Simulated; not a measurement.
# Mg2Lu4Ge2Se8, PBEsol: a self-consistent calculation at fixed positions

Program: an electronic-structure code (development build), plane waves with its own PAW datasets. The cell is a known structure type with other elements put in, then strained and with its atoms displaced. It was generated, and needn't be a real material.

## Input

Lengths are in Å, energies in eV and positions fractional. Keys for the starting density, mixing and convergence are left out.

```yaml
crystal:
  lattice:
    - [8.415152, -0.000471, 0.001596]
    - [-0.000402, 7.17756, 0.001248]
    - [0.001301, 0.001192, 6.859444]
  atoms:
    - { symbol: Mg, position: [0.98585, 0.665281, 0.488105] }
    - { symbol: Mg, position: [0.519814, 0.342898, 0.019177] }
    - { symbol: Lu, position: [0.254222, 0.169261, 0.47835] }
    - { symbol: Lu, position: [0.228462, 0.818817, 0.983722] }
    - { symbol: Lu, position: [0.754887, 0.194566, 0.497237] }
    - { symbol: Lu, position: [0.747486, 0.836539, 0.994214] }
    - { symbol: Ge, position: [0.004551, 0.315801, 0.005427] }
    - { symbol: Ge, position: [0.533042, 0.659646, 0.47122] }
    - { symbol: Se, position: [0.244187, 0.159807, 0.127126] }
    - { symbol: Se, position: [0.270025, 0.861402, 0.624636] }
    - { symbol: Se, position: [0.767908, 0.160406, 0.136181] }
    - { symbol: Se, position: [0.737767, 0.830295, 0.615825] }
    - { symbol: Se, position: [0.001066, 0.321849, 0.6585] }
    - { symbol: Se, position: [0.490175, 0.6672, 0.145986] }
    - { symbol: Se, position: [0.997594, 0.639329, 0.125097] }
    - { symbol: Se, position: [0.485075, 0.339245, 0.628081] }
kpoints:
  mp_grid: { grid: [2, 3, 3], shift: [0.5, 0.5, 0.5] }
magnetization:
  spin_polarized: false
scf:
  occupations: { method: fermi_dirac }
  lower_state_search: "off"
hamiltonian:
  pseudopotentials: { kind: paw }
  xc: pbesol
total_charge: -2
basis:
  ecutwfc: 420
```

## Result

- Free energy: -114159.5002 eV per cell, -7134.9688 eV per atom (its zero depends on the PAW datasets)
- Energy extrapolated to zero smearing: -114159.3108 eV per cell
- Valence electrons: 278
- k-points at the start of the run: 9
- Spin: not polarised

Electrons near each atom are the smooth valence density's integral over a sphere (radii in Å: Mg 1.40, Lu 1.40, Ge 1.40, Se 1.40). The spheres may overlap, only waves up to 11 Å⁻¹ are summed, and the values aren't ionic charges.

| Atom | Electrons |
|---|---|
| Mg 1 | 8.98 |
| Mg 2 | 8.99 |
| Lu 3 | 23.35 |
| Lu 4 | 23.17 |
| Lu 5 | 23.17 |
| Lu 6 | 23.14 |
| Ge 7 | 13.14 |
| Ge 8 | 13.16 |
| Se 9 | 15.38 |
| Se 10 | 15.28 |
| Se 11 | 15.40 |
| Se 12 | 15.33 |
| Se 13 | 15.33 |
| Se 14 | 15.37 |
| Se 15 | 15.34 |
| Se 16 | 15.30 |

Long-wave Fourier components of the smooth valence density, as its integral over the cell times exp(-iG·r), in electrons:

| h k l | d, Å | Re | Im |
|---|---|---|---|
| 1 0 0 | 8.415 | 2.48 | 2.29 |
| 0 1 0 | 7.178 | 20.3 | -4.25 |
| 0 0 1 | 6.859 | -0.21 | -5.44 |
| 1 -1 0 | 5.461 | 3.75 | 6.15 |
| 1 1 0 | 5.461 | -0.39 | -15.1 |
| 1 0 1 | 5.318 | 17.2 | -1.24 |
| 1 0 -1 | 5.316 | 15.2 | -4.87 |
| 0 1 1 | 4.960 | -0.96 | 41.3 |
| 0 1 -1 | 4.958 | 1.53 | 34.9 |
| 1 1 1 | 4.273 | 1.60 | 6.64 |
| 1 -1 -1 | 4.272 | -8.46 | 9.62 |
| 1 -1 1 | 4.272 | -6.12 | 3.26 |
| 1 1 -1 | 4.271 | 1.73 | 7.55 |
| 2 0 0 | 4.208 | -41.8 | -1.97 |

This state isn't known to be the ground state.
